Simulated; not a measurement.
# Pb2Rh2, a composed functional: a self-consistent calculation at fixed positions

Program: an electronic-structure code (development build), plane waves with its own PAW datasets. The cell is a known structure type with other elements put in, then strained and with its atoms displaced. It was generated, and needn't be a real material.

## Input

Lengths are in Å, energies in eV and positions fractional. Keys for the starting density, mixing and convergence are left out.

```yaml
crystal:
  lattice:
    - [3.874317, 0.058465, -0.012107]
    - [-1.886526, 3.350385, -0.006817]
    - [-0.016876, -0.020717, 5.395406]
  atoms:
    - { symbol: Pb, position: [0.331234, 0.680304, 0.247512] }
    - { symbol: Pb, position: [0.657476, 0.306571, 0.728833] }
    - { symbol: Rh, position: [0.024816, 0.001574, 0.026547], spin: 1.0 }
    - { symbol: Rh, position: [0.995747, 0.9929, 0.509797], spin: 1.0 }
kpoints:
  mp_grid: { grid: [3, 3, 2], shift: [0, 0, 0] }
magnetization:
  spin_polarized: true
scf:
  occupations: { method: fermi_dirac }
hamiltonian:
  pseudopotentials: { kind: paw }
  xc:
    exchange: hjs_pbesol
    correlation: pbesol
    exx: { coeff: 0.319, omega: 0.216 }
basis:
  ecutwfc: 420
```

## Result

The hybrid ran on the mesh above. Its free energy and density were then corrected to a 5×5×4 mesh, by adding the change that a PBEsol run showed between the two meshes.

- Free energy: -36345.3843 eV per cell, -9086.3461 eV per atom (its zero depends on the PAW datasets)
- Valence electrons: 62
- k-points at the start of the run: 10
- Spin: collinear, with every site's spin moment under 0.01 μB

Electrons near each atom are the smooth valence density's integral over a sphere (radii in Å: Pb 1.40, Rh 1.40). The spheres may overlap, only waves up to 11 Å⁻¹ are summed, and the values aren't ionic charges.

| Atom | Electrons |
|---|---|
| Pb 1 | 12.47 |
| Pb 2 | 12.38 |
| Rh 3 | 16.76 |
| Rh 4 | 16.86 |

Long-wave Fourier components of the smooth valence density, as its integral over the cell times exp(-iG·r), in electrons:

| h k l | d, Å | Re | Im |
|---|---|---|---|
| 0 0 1 | 5.395 | -1.48 | -1.63 |
| 1 0 0 | 3.405 | 14.8 | -1.86 |
| 0 1 0 | 3.378 | 17.1 | 0.15 |
| 1 -1 0 | 3.317 | 13.5 | -1.86 |
| 1 0 -1 | 2.891 | 12.7 | -1.33 |
| 0 1 -1 | 2.873 | -12.9 | 0.95 |
| 1 0 1 | 2.867 | -12.2 | -4.25 |
| 0 1 1 | 2.854 | 13.1 | -0.10 |
| 1 -1 -1 | 2.828 | -10.8 | 0.62 |
| 1 -1 1 | 2.824 | 11.3 | -1.55 |
| 0 0 2 | 2.698 | 5.85 | -6.42 |
| 1 0 -2 | 2.124 | 18.3 | 1.97 |
| 0 1 -2 | 2.116 | 18.7 | 3.06 |
| 1 0 2 | 2.105 | 19.2 | -3.08 |

This state isn't known to be the ground state.
